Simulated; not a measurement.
# Ge2Au2Y2, a composed functional: a self-consistent calculation at fixed positions

Program: an electronic-structure code (development build), plane waves with its own PAW datasets. The cell is strained, with displaced atoms. It was generated, and needn't be a real material.

## Input

Lengths are in Å, energies in eV and positions fractional. Keys for the starting density, mixing and convergence are left out.

```yaml
crystal:
  lattice:
    - [2.162738, 3.793754, -0.063382]
    - [-2.215321, 3.824113, -0.015038]
    - [-0.08012, -0.075035, 7.455998]
  atoms:
    - { symbol: Ge, position: [0.315107, 0.341315, 0.813361] }
    - { symbol: Ge, position: [0.66613, 0.618484, 0.361256] }
    - { symbol: Au, position: [0.339376, 0.326738, 0.271365] }
    - { symbol: Au, position: [0.655087, 0.657069, 0.720322] }
    - { symbol: "Y", position: [0.030277, 0.987578, 0.02082] }
    - { symbol: "Y", position: [0.963038, 0.968739, 0.521654] }
kpoints:
  mp_grid: { grid: [5, 5, 3], shift: [0.0, 0.0, 0.0] }
magnetization:
  spin_polarized: false
scf:
  occupations: { method: fermi_dirac, width: 0.0208 }
  lower_state_search: "off"
hamiltonian:
  pseudopotentials: { kind: paw }
  xc: { exchange: rpw86, correlation: lda }
basis:
  ecutwfc: 420
```

## Result

- Free energy: -43232.6301 eV per cell, -7205.4384 eV per atom (its zero depends on the PAW datasets)
- Energy extrapolated to zero smearing: -43232.6295 eV per cell
- Valence electrons: 88
- k-points at the start of the run: 38
- Spin: not polarised

Electrons near each atom are the smooth valence density's integral over a sphere (radii in Å: Ge 1.40, Au 1.40, Y 1.40). The spheres may overlap, only waves up to 11 Å⁻¹ are summed, and the values aren't ionic charges.

| Atom | Electrons |
|---|---|
| Ge 1 | 13.20 |
| Ge 2 | 13.36 |
| Au 3 | 18.07 |
| Au 4 | 18.14 |
| Y 5 | 8.83 |
| Y 6 | 9.05 |

Long-wave Fourier components of the smooth valence density, as the integral over the cell of the density times exp(-iG·r), in electrons:

| h k l | d, Å | Re | Im |
|---|---|---|---|
| 0 0 1 | 7.454 | -8.93 | 1.95 |
| 0 1 0 | 3.818 | -15.1 | -0.71 |
| 1 1 0 | 3.808 | -8.20 | -0.34 |
| 1 0 0 | 3.772 | -12.2 | -0.60 |
| 0 0 2 | 3.727 | -23.0 | 13.8 |
| 1 1 -1 | 3.420 | -5.33 | 9.58 |
| 0 1 1 | 3.411 | -3.80 | -9.61 |
| 1 0 -1 | 3.406 | 10.1 | -12.5 |
| 0 1 -1 | 3.386 | 13.5 | -8.78 |
| 1 1 1 | 3.363 | 8.05 | 5.50 |
| 1 0 1 | 3.327 | -1.92 | -12.6 |
| 1 1 -2 | 2.691 | 23.4 | 5.74 |
| 1 0 -2 | 2.691 | 19.1 | 14.0 |
| 0 1 2 | 2.679 | 28.8 | -5.45 |

This state isn't known to be the ground state.
